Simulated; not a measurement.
# NiS2NaO8, PBEsol +U: a self-consistent calculation at fixed positions

Program: an electronic-structure code (development build), plane waves with its own PAW datasets. The cell is a known structure type with other elements put in, at an estimated volume. It was generated, and needn't be a real material.

## Input

Lengths are in Å, energies in eV and positions fractional. Keys for the starting density, mixing and convergence are left out.

```yaml
crystal:
  lattice:
    - [4.02301679, 2.58837552, 0.0]
    - [4.02301679, -2.58837552, 0.0]
    - [0.23358578, 0.0, -7.15434918]
  atoms:
    - { symbol: Ni, position: [0.0, 0.0, 0.0] }
    - { symbol: S, position: [0.3619, 0.3619, 0.7784] }
    - { symbol: S, position: [0.6381, 0.6381, 0.2216] }
    - { symbol: Na, position: [0.0, 0.0, 0.5] }
    - { symbol: O, position: [0.2401, 0.2401, 0.9378] }
    - { symbol: O, position: [0.7599, 0.7599, 0.0622] }
    - { symbol: O, position: [0.2886, 0.2886, 0.5979] }
    - { symbol: O, position: [0.7114, 0.7114, 0.4021] }
    - { symbol: O, position: [0.7028, 0.236, 0.7974] }
    - { symbol: O, position: [0.764, 0.2972, 0.2026] }
    - { symbol: O, position: [0.2972, 0.764, 0.2026] }
    - { symbol: O, position: [0.236, 0.7028, 0.7974] }
kpoints:
  mp_grid: { grid: [4, 4, 3], shift: [0.0, 0.0, 0.5] }
magnetization:
  spin_polarized: false
scf:
  occupations: { method: fermi_dirac, width: 0.0373 }
  lower_state_search: "off"
hamiltonian:
  pseudopotentials: { kind: paw }
  xc: pbesol
  hubbard:
    projectors: all-electron-ortho-atomic
    sites: [{ species: Ni, l: d, u_eff: 2.9 }]
basis:
  ecutwfc: 420
```

## Result

- Free energy: -13531.5469 eV per cell, -1127.6289 eV per atom (its zero depends on the PAW datasets)
- Energy extrapolated to zero smearing: -13531.5324 eV per cell
- Valence electrons: 87
- k-points at the start of the run: 17
- Spin: not polarised

Electrons near each atom are the smooth valence density's integral over a sphere (radii in Å: Ni 1.38, S 1.32, Na 1.40, O 0.95). The spheres may overlap, only waves up to 11 Å⁻¹ are summed, and the values aren't ionic charges.

| Atom | Electrons |
|---|---|
| Ni 1 | 17.82 |
| S 2 | 10.20 |
| S 3 | 10.20 |
| Na 4 | 8.22 |
| O 5 | 5.92 |
| O 6 | 5.92 |
| O 7 | 5.94 |
| O 8 | 5.94 |
| O 9 | 5.89 |
| O 10 | 5.89 |
| O 11 | 5.89 |
| O 12 | 5.89 |

Eigenvalues of the Hubbard occupation matrices (for one spin):

- Ni 1 3d: 0.54 0.62 0.99 1.00 1.00

Long-wave Fourier components of the smooth valence density, as its integral over the cell times exp(-iG·r), in electrons:

| h k l | d, Å | Re | Im |
|---|---|---|---|
| 0 0 1 | 7.154 | 18.2 | 0.00 |
| 0 1 0 | 4.353 | 14.1 | 0.00 |
| 1 0 0 | 4.353 | 14.1 | 0.00 |
| 1 1 0 | 4.021 | 20.8 | 0.00 |
| 0 1 1 | 3.748 | 23.0 | 0.00 |
| 1 0 1 | 3.748 | 23.0 | 0.00 |
| 0 1 -1 | 3.690 | -5.61 | 0.00 |
| 1 0 -1 | 3.690 | -5.61 | 0.00 |
| 0 0 2 | 3.577 | 10.0 | 0.00 |
| 1 1 1 | 3.555 | -4.18 | 0.00 |
| 1 1 -1 | 3.457 | 24.7 | 0.00 |
| 0 1 2 | 2.788 | 22.2 | 0.00 |
| 1 0 2 | 2.788 | 22.2 | 0.00 |
| 0 1 -2 | 2.740 | 23.3 | 0.00 |

This state isn't known to be the ground state.
